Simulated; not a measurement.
# Ag2As4Ce2, PBE: a self-consistent calculation at fixed positions

Program: an electronic-structure code (development build), plane waves with its own PAW datasets. The cell is strained, with displaced atoms. It was generated, and needn't be a real material.

## Input

Lengths are in Å, energies in eV and positions fractional. Keys for the starting density, mixing and convergence are left out.

```yaml
crystal:
  lattice:
    - [4.124447, -0.006244, -0.011406]
    - [-0.006244, 4.098846, -0.025964]
    - [-0.029445, -0.067024, 10.733329]
  atoms:
    - { symbol: Ag, position: [0.743683, 0.230434, 0.017384] }
    - { symbol: Ag, position: [0.265066, 0.748623, 0.996332] }
    - { symbol: As, position: [0.232727, 0.255053, 0.174227] }
    - { symbol: As, position: [0.760518, 0.712187, 0.827657] }
    - { symbol: Ce, position: [0.247409, 0.272539, 0.737151] }
    - { symbol: Ce, position: [0.754579, 0.74505, 0.270493] }
    - { symbol: As, position: [0.727848, 0.291593, 0.514362] }
    - { symbol: As, position: [0.282641, 0.744402, 0.50106] }
kpoints:
  mp_grid: { grid: [5, 5, 2], shift: [0.0, 0.5, 0.0] }
magnetization:
  spin_polarized: false
scf:
  occupations: { method: fermi_dirac }
  lower_state_search: "off"
hamiltonian:
  pseudopotentials: { kind: paw }
  xc: pbe
basis:
  ecutwfc: 420
```

## Result

- Free energy: -47762.7602 eV per cell, -5970.3450 eV per atom (its zero depends on the PAW datasets)
- Energy extrapolated to zero smearing: -47762.5231 eV per cell
- Valence electrons: 122
- k-points at the start of the run: 26
- Spin: not polarised

Electrons near each atom are the smooth valence density's integral over a sphere (radii in Å: Ag 1.40, As 1.40, Ce 1.40). The spheres may overlap, only waves up to 11 Å⁻¹ are summed, and the values aren't ionic charges.

| Atom | Electrons |
|---|---|
| Ag 1 | 18.13 |
| Ag 2 | 18.12 |
| As 3 | 14.15 |
| As 4 | 14.12 |
| Ce 5 | 9.32 |
| Ce 6 | 9.29 |
| As 7 | 13.91 |
| As 8 | 13.90 |

Long-wave Fourier components of the smooth valence density, as its integral over the cell times exp(-iG·r), in electrons:

| h k l | d, Å | Re | Im |
|---|---|---|---|
| 0 0 1 | 10.733 | 18.8 | -0.19 |
| 0 0 2 | 5.366 | 26.8 | -4.35 |
| 1 0 0 | 4.124 | -3.71 | 0.22 |
| 0 1 0 | 4.099 | -6.18 | 0.24 |
| 1 0 -1 | 3.857 | 9.64 | 0.38 |
| 0 1 -1 | 3.845 | 12.2 | 2.73 |
| 1 0 1 | 3.843 | -3.87 | -0.92 |
| 0 1 1 | 3.813 | -4.94 | -3.83 |
| 0 0 3 | 3.578 | -12.9 | -0.26 |
| 1 0 -2 | 3.279 | 7.63 | -0.03 |
| 0 1 -2 | 3.277 | 25.6 | 2.96 |
| 1 0 2 | 3.261 | -20.9 | 0.00 |
| 0 1 2 | 3.238 | -23.4 | -0.26 |
| 1 -1 0 | 2.912 | -15.6 | -0.35 |

This state isn't known to be the ground state.
